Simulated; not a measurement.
# PCuHf, a composed functional: a self-consistent calculation at fixed positions

Program: an electronic-structure code (development build), plane waves with its own PAW datasets. The cell is strained, with displaced atoms. It was generated, and needn't be a real material.

## Input

Lengths are in Å, energies in eV and positions fractional. Keys for the starting density, mixing and convergence are left out.

```yaml
crystal:
  lattice:
    - [1.871781, 3.397944, 0.032031]
    - [-1.902437, 3.415643, 0.034666]
    - [-0.004272, 0.06244, 5.926238]
  atoms:
    - { symbol: P, position: [0.410766, 0.292191, 0.248975] }
    - { symbol: Cu, position: [0.258595, 0.402995, 0.600558], spin: 1.0 }
    - { symbol: Hf, position: [0.901032, 0.040058, 0.003921] }
kpoints:
  mp_grid: { grid: [3, 3, 2], shift: [0, 0, 0] }
magnetization:
  spin_polarized: true
scf:
  occupations: { method: fermi_dirac, width: 0.0118 }
hamiltonian:
  pseudopotentials: { kind: paw }
  xc: { preset: r2scan0, exx: 0.322 }
basis:
  ecutwfc: 500
```

## Result

The hybrid ran on the mesh above. Its free energy and density were then corrected to a 6×5×3 mesh, by adding the change that an r2SCAN run showed between the two meshes.

- Free energy: -23113.2443 eV per cell, -7704.4148 eV per atom (its zero depends on the PAW datasets)
- Valence electrons: 50
- k-points at the start of the run: 10
- Spin: collinear, with every site's spin moment under 0.01 μB

Electrons near each atom are the smooth valence density's integral over a sphere (radii in Å: P 1.39, Cu 1.40, Hf 1.40). The spheres may overlap, only waves up to 11 Å⁻¹ are summed, and the values aren't ionic charges.

| Atom | Electrons |
|---|---|
| P 1 | 5.05 |
| Cu 2 | 18.41 |
| Hf 3 | 23.86 |

Long-wave Fourier components of the smooth valence density, as its integral over the cell times exp(-iG·r), in electrons:

| h k l | d, Å | Re | Im |
|---|---|---|---|
| 0 0 1 | 5.925 | 8.68 | 5.90 |
| 1 1 0 | 3.406 | 8.56 | 22.2 |
| 0 1 0 | 3.314 | 4.65 | -15.5 |
| 1 0 0 | 3.289 | 12.0 | -5.67 |
| 1 1 1 | 2.979 | 16.9 | -8.15 |
| 0 0 2 | 2.963 | 19.7 | -14.8 |
| 1 1 -1 | 2.927 | 27.4 | 0.89 |
| 0 1 1 | 2.906 | 29.0 | -4.71 |
| 1 0 1 | 2.886 | 22.2 | 21.9 |
| 0 1 -1 | 2.879 | 22.7 | 9.37 |
| 1 0 -1 | 2.865 | 6.13 | 20.6 |
| 1 1 2 | 2.258 | 21.7 | 13.2 |
| 0 1 2 | 2.221 | 3.21 | 3.97 |
| 1 1 -2 | 2.213 | 0.48 | 1.97 |

This state isn't known to be the ground state.
